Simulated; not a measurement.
# Mo4C6Er4, a composed functional +U: a self-consistent calculation at fixed positions

Program: an electronic-structure code (development build), plane waves with its own PAW datasets. The cell is strained, with displaced atoms. It was generated, and needn't be a real material.

## Input

Lengths are in Å, energies in eV and positions fractional. Keys for the starting density, mixing and convergence are left out.

```yaml
crystal:
  lattice:
    - [-2.112872, 3.310095, 5.474546]
    - [5.867359, -1.42955, -0.18152]
    - [2.403218, 3.422404, -5.432205]
  atoms:
    - { symbol: Mo, position: [0.218099, 0.3277, 0.900638] }
    - { symbol: Mo, position: [0.764547, 0.308545, 0.421517] }
    - { symbol: Mo, position: [0.284176, 0.684052, 0.597673] }
    - { symbol: Mo, position: [0.774793, 0.703643, 0.086933] }
    - { symbol: C, position: [0.985473, 0.967618, 0.979786] }
    - { symbol: C, position: [0.519707, 0.000281, 0.483448] }
    - { symbol: Er, position: [0.256326, 0.775326, 0.109274] }
    - { symbol: Er, position: [0.823664, 0.759083, 0.651685] }
    - { symbol: Er, position: [0.208473, 0.218591, 0.411942] }
    - { symbol: Er, position: [0.685134, 0.214406, 0.880482] }
    - { symbol: C, position: [0.958035, 0.493116, 0.730371] }
    - { symbol: C, position: [0.509665, 0.519413, 0.255918] }
    - { symbol: C, position: [0.512598, 0.553934, 0.738762] }
    - { symbol: C, position: [0.973011, 0.478201, 0.255547] }
kpoints:
  mp_grid: { grid: [4, 4, 3], shift: [0.0, 0.5, 0.0] }
magnetization:
  spin_polarized: false
scf:
  occupations: { method: fermi_dirac, width: 0.0397 }
hamiltonian:
  pseudopotentials: { kind: paw }
  xc:
    exchange: { pbe: { weight: 1.0, kappa: 0.902, mu: 0.1365 } }
    correlation: { pbe: { weight: 1.0, beta: 0.0687 } }
  hubbard:
    projectors: all-electron-ortho-atomic
    sites:
      - { species: Er, l: f, u_eff: 3.09 }
      - { species: Mo, l: d, u_eff: 1.45 }
basis:
  ecutwfc: 420
```

## Result

- Free energy: -68966.2801 eV per cell, -4926.1629 eV per atom (its zero depends on the PAW datasets)
- Energy extrapolated to zero smearing: -68966.2489 eV per cell
- Valence electrons: 168
- k-points at the start of the run: 24
- Spin: not polarised

Electrons near each atom are the smooth valence density's integral over a sphere (radii in Å: Mo 1.40, C 1.06, Er 1.40). The spheres may overlap, only waves up to 11 Å⁻¹ are summed, and the values aren't ionic charges.

| Atom | Electrons |
|---|---|
| Mo 1 | 12.69 |
| Mo 2 | 13.03 |
| Mo 3 | 13.20 |
| Mo 4 | 13.06 |
| C 5 | 3.94 |
| C 6 | 3.72 |
| Er 7 | 20.25 |
| Er 8 | 20.54 |
| Er 9 | 20.10 |
| Er 10 | 20.12 |
| C 11 | 3.97 |
| C 12 | 3.55 |
| C 13 | 4.13 |
| C 14 | 3.90 |

Eigenvalues of the Hubbard occupation matrices (for one spin):

- Mo 1 4d: 0.41 0.44 0.50 0.53 0.60
- Mo 2 4d: 0.43 0.48 0.49 0.52 0.55
- Mo 3 4d: 0.40 0.45 0.51 0.54 0.60
- Mo 4 4d: 0.43 0.49 0.50 0.52 0.55
- Er 7 4f: 0.02 0.94 0.95 0.96 0.98 0.99 0.99
- Er 8 4f: 0.01 0.91 0.94 0.96 0.98 0.98 0.99
- Er 9 4f: 0.01 0.93 0.95 0.98 0.99 0.99 0.99
- Er 10 4f: 0.01 0.94 0.94 0.98 0.99 0.99 0.99

Long-wave Fourier components of the smooth valence density, as its integral over the cell times exp(-iG·r), in electrons:

| h k l | d, Å | Re | Im |
|---|---|---|---|
| 0 0 1 | 5.901 | 0.10 | 8.60 |
| 0 1 0 | 5.408 | -12.1 | 2.93 |
| 1 0 -1 | 5.386 | 19.6 | 4.26 |
| 1 0 0 | 5.357 | 7.63 | 0.12 |
| 1 -1 -1 | 4.963 | -10.0 | -6.65 |
| 1 -1 0 | 4.847 | -2.18 | -5.67 |
| 0 1 1 | 4.039 | 1.19 | 5.88 |
| 0 1 -1 | 3.937 | 3.55 | 9.18 |
| 2 -1 -1 | 3.342 | -5.48 | -4.08 |
| 1 0 -2 | 3.305 | 2.47 | -5.19 |
| 1 0 1 | 3.285 | -24.9 | 1.86 |
| 1 1 0 | 3.236 | -0.42 | 3.96 |
| 1 -1 -2 | 3.226 | 4.30 | 2.32 |
| 1 1 -1 | 3.215 | 40.2 | 12.5 |

This state isn't known to be the ground state.
